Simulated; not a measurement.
# W2Zn2O8, r2SCAN: a self-consistent calculation at fixed positions

Program: an electronic-structure code (development build), plane waves with its own PAW datasets. The cell is disordered. It was generated, and needn't be a real material.

## Input

Lengths are in Å, energies in eV and positions fractional. Keys for the starting density, mixing and convergence are left out.

```yaml
crystal:
  lattice:
    - [5.484357, -0.143941, -0.631126]
    - [-0.332139, 5.546004, -0.360336]
    - [-0.042094, -0.52025, 4.737693]
  atoms:
    - { symbol: W, position: [0.57332, 0.281421, 0.12575] }
    - { symbol: W, position: [0.850345, 0.798832, 0.622718] }
    - { symbol: Zn, position: [0.064225, 0.143249, 0.106267] }
    - { symbol: Zn, position: [0.364785, 0.003088, 0.515551] }
    - { symbol: O, position: [0.450807, 0.722443, 0.814226] }
    - { symbol: O, position: [0.546672, 0.766736, 0.19855] }
    - { symbol: O, position: [0.146457, 0.482248, 0.927865] }
    - { symbol: O, position: [0.232018, 0.801368, 0.071264] }
    - { symbol: O, position: [0.34403, 0.405048, 0.642037] }
    - { symbol: O, position: [0.973287, 0.410453, 0.43391] }
    - { symbol: O, position: [0.797815, 0.375763, 0.72964] }
    - { symbol: O, position: [0.065639, 0.206961, 0.663897] }
kpoints:
  mp_grid: { grid: [4, 4, 4], shift: [0.0, 0.5, 0.5] }
magnetization:
  spin_polarized: false
scf:
  occupations: { method: fermi_dirac }
  lower_state_search: "off"
hamiltonian:
  pseudopotentials: { kind: paw }
  xc: r2scan
basis:
  ecutwfc: 500
```

## Result

- Free energy: -31955.5154 eV per cell, -2662.9596 eV per atom (its zero depends on the PAW datasets)
- Energy extrapolated to zero smearing: -31955.3460 eV per cell
- Valence electrons: 100
- k-points at the start of the run: 32
- Spin: not polarised

Electrons near each atom are the smooth valence density's integral over a sphere (radii in Å: W 1.40, Zn 1.40, O 0.95). The spheres may overlap, only waves up to 11 Å⁻¹ are summed, and the values aren't ionic charges.

| Atom | Electrons |
|---|---|
| W 1 | 11.71 |
| W 2 | 11.73 |
| Zn 3 | 11.38 |
| Zn 4 | 11.25 |
| O 5 | 5.38 |
| O 6 | 5.44 |
| O 7 | 5.39 |
| O 8 | 5.45 |
| O 9 | 5.38 |
| O 10 | 5.50 |
| O 11 | 5.42 |
| O 12 | 5.53 |

Long-wave Fourier components of the smooth valence density, as its integral over the cell times exp(-iG·r), in electrons:

| h k l | d, Å | Re | Im |
|---|---|---|---|
| 0 1 0 | 5.456 | 2.64 | -8.43 |
| 1 0 0 | 5.455 | 1.73 | -8.42 |
| 0 0 1 | 4.652 | -0.48 | 6.00 |
| 1 -1 0 | 4.068 | 0.59 | 2.55 |
| 0 1 -1 | 3.912 | 0.98 | 3.40 |
| 1 0 -1 | 3.803 | -0.60 | -9.71 |
| 1 1 0 | 3.677 | -3.96 | -15.5 |
| 1 0 1 | 3.324 | -2.01 | 1.40 |
| 0 1 1 | 3.257 | -8.98 | -9.87 |
| 1 1 -1 | 3.244 | 22.5 | 6.77 |
| 1 -1 1 | 3.118 | -4.50 | 10.9 |
| 1 -1 -1 | 3.009 | 3.65 | 3.25 |
| 0 2 0 | 2.728 | -12.2 | 10.3 |
| 2 0 0 | 2.728 | 9.61 | 2.75 |

This state isn't known to be the ground state.
